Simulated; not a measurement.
# I6Cs2Se, a composed functional: a self-consistent calculation at fixed positions

Program: an electronic-structure code (development build), plane waves with its own PAW datasets. The cell is a known structure type with other elements put in, then strained and with its atoms displaced. It was generated, and needn't be a real material.

## Input

Lengths are in Å, energies in eV and positions fractional. Keys for the starting density, mixing and convergence are left out.

```yaml
crystal:
  lattice:
    - [-0.059482, 5.869638, 5.831149]
    - [5.848643, -0.074412, 5.846079]
    - [5.787094, 5.823019, -0.012863]
  atoms:
    - { symbol: I, position: [0.720487, 0.262637, 0.268713] }
    - { symbol: I, position: [0.243298, 0.753102, 0.257955] }
    - { symbol: I, position: [0.257499, 0.740326, 0.762627] }
    - { symbol: I, position: [0.733068, 0.254098, 0.77757] }
    - { symbol: I, position: [0.244104, 0.265873, 0.750742] }
    - { symbol: I, position: [0.763237, 0.748156, 0.245358] }
    - { symbol: Cs, position: [0.241147, 0.263726, 0.248464] }
    - { symbol: Cs, position: [0.741335, 0.743183, 0.757724] }
    - { symbol: Se, position: [0.996181, 0.002132, 0.994806] }
kpoints:
  mp_grid: { grid: [3, 3, 3], shift: [0.5, 0.0, 0.0] }
magnetization:
  spin_polarized: false
scf:
  occupations: { method: fermi_dirac }
  lower_state_search: "off"
hamiltonian:
  pseudopotentials: { kind: paw }
  xc: { exchange: r2scan, correlation: pbe }
basis:
  ecutwfc: 500
```

## Result

- Free energy: -62021.1723 eV per cell, -6891.2414 eV per atom (its zero depends on the PAW datasets)
- Energy extrapolated to zero smearing: -62021.1688 eV per cell
- Valence electrons: 136
- k-points at the start of the run: 14
- Spin: not polarised

Electrons near each atom are the smooth valence density's integral over a sphere (radii in Å: I 1.40, Cs 1.40, Se 1.40). The spheres may overlap, only waves up to 11 Å⁻¹ are summed, and the values aren't ionic charges.

| Atom | Electrons |
|---|---|
| I 1 | 15.02 |
| I 2 | 15.03 |
| I 3 | 15.01 |
| I 4 | 15.03 |
| I 5 | 15.03 |
| I 6 | 15.03 |
| Cs 7 | 6.68 |
| Cs 8 | 6.68 |
| Se 9 | 14.55 |

Long-wave Fourier components of the smooth valence density, as its integral over the cell times exp(-iG·r), in electrons:

| h k l | d, Å | Re | Im |
|---|---|---|---|
| 0 1 0 | 6.823 | 9.72 | -0.12 |
| 1 0 0 | 6.800 | 11.9 | -0.03 |
| 0 0 1 | 6.728 | 16.7 | 0.23 |
| 1 1 1 | 6.708 | 16.4 | 0.41 |
| 1 0 1 | 5.883 | 30.1 | 0.27 |
| 0 1 1 | 5.847 | 30.1 | -0.88 |
| 1 1 0 | 5.845 | 30.2 | 4.92 |
| 1 -1 0 | 4.190 | -2.89 | -2.69 |
| 0 1 -1 | 4.156 | -3.27 | 0.81 |
| 2 1 1 | 4.136 | -3.50 | 3.88 |
| 1 2 1 | 4.134 | -3.21 | 1.94 |
| 1 0 -1 | 4.133 | -3.18 | 1.93 |
| 1 1 2 | 4.105 | -2.62 | 7.57 |
| 1 -1 1 | 3.568 | 5.84 | 0.90 |

This state isn't known to be the ground state.
